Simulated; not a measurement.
# B2Ru3La, r2SCAN: a self-consistent calculation at fixed positions

Program: an electronic-structure code (development build), plane waves with its own PAW datasets. The cell is a slab in vacuum. It was generated, and needn't be a real material.

## Input

Lengths are in Å, energies in eV and positions fractional. Keys for the starting density, mixing and convergence are left out.

```yaml
crystal:
  lattice:
    - [3.110561, 0.0, 0.0]
    - [0.023181, 5.820417, 0.0]
    - [0.0, 0.0, 21.40351966]
  atoms:
    - { symbol: B, position: [0.015083, 0.797387, 0.60286906] }
    - { symbol: B, position: [0.954051, 0.803453, 0.44035255] }
    - { symbol: Ru, position: [0.540856, 0.527566, 0.39713095] }
    - { symbol: Ru, position: [0.520809, 0.055927, 0.40791557] }
    - { symbol: Ru, position: [0.495944, 0.807692, 0.51850108] }
    - { symbol: La, position: [0.025787, 0.28351, 0.50627886] }
kpoints:
  mp_grid: { grid: [6, 3, 1], shift: [0.0, 0.0, 0.0] }
magnetization:
  spin_polarized: false
scf:
  occupations: { method: gaussian, width: 0.1292 }
  lower_state_search: "off"
hamiltonian:
  pseudopotentials: { kind: paw }
  xc: r2scan
efield:
  axis: 3
  dipole_correction: true
basis:
  ecutwfc: 500
```

## Result

- Free energy: -24243.1827 eV per cell, -4040.5304 eV per atom (its zero depends on the PAW datasets)
- Energy extrapolated to zero smearing: -24243.1396 eV per cell
- Valence electrons: 65
- k-points at the start of the run: 10
- Spin: not polarised

Electrons near each atom are the smooth valence density's integral over a sphere (radii in Å: B 1.15, Ru 1.40, La 1.40). The spheres may overlap, only waves up to 11 Å⁻¹ are summed, and the values aren't ionic charges.

| Atom | Electrons |
|---|---|
| B 1 | 2.11 |
| B 2 | 2.82 |
| Ru 3 | 14.86 |
| Ru 4 | 15.10 |
| Ru 5 | 15.11 |
| La 6 | 8.35 |

Long-wave Fourier components of the smooth valence density, as the integral over the cell of the density times exp(-iG·r), in electrons:

| h k l | d, Å | Re | Im |
|---|---|---|---|
| 0 0 1 | 21.404 | -57.4 | -15.2 |
| 0 0 2 | 10.702 | 38.1 | 23.7 |
| 0 0 3 | 7.135 | -15.2 | -21.9 |
| 0 1 0 | 5.820 | 4.14 | 7.32 |
| 0 1 1 | 5.617 | -7.41 | -5.16 |
| 0 1 -1 | 5.617 | -1.60 | -8.60 |
| 0 0 4 | 5.351 | -2.57 | 11.2 |
| 0 1 2 | 5.113 | 10.2 | 3.53 |
| 0 1 -2 | 5.113 | 0.27 | 8.07 |
| 0 1 3 | 4.510 | -11.2 | -3.34 |
| 0 1 -3 | 4.510 | 0.25 | -5.90 |
| 0 0 5 | 4.281 | 10.1 | 3.67 |
| 0 1 4 | 3.939 | 9.85 | 4.37 |
| 0 1 -4 | 3.939 | -0.81 | 3.24 |

This state isn't known to be the ground state.
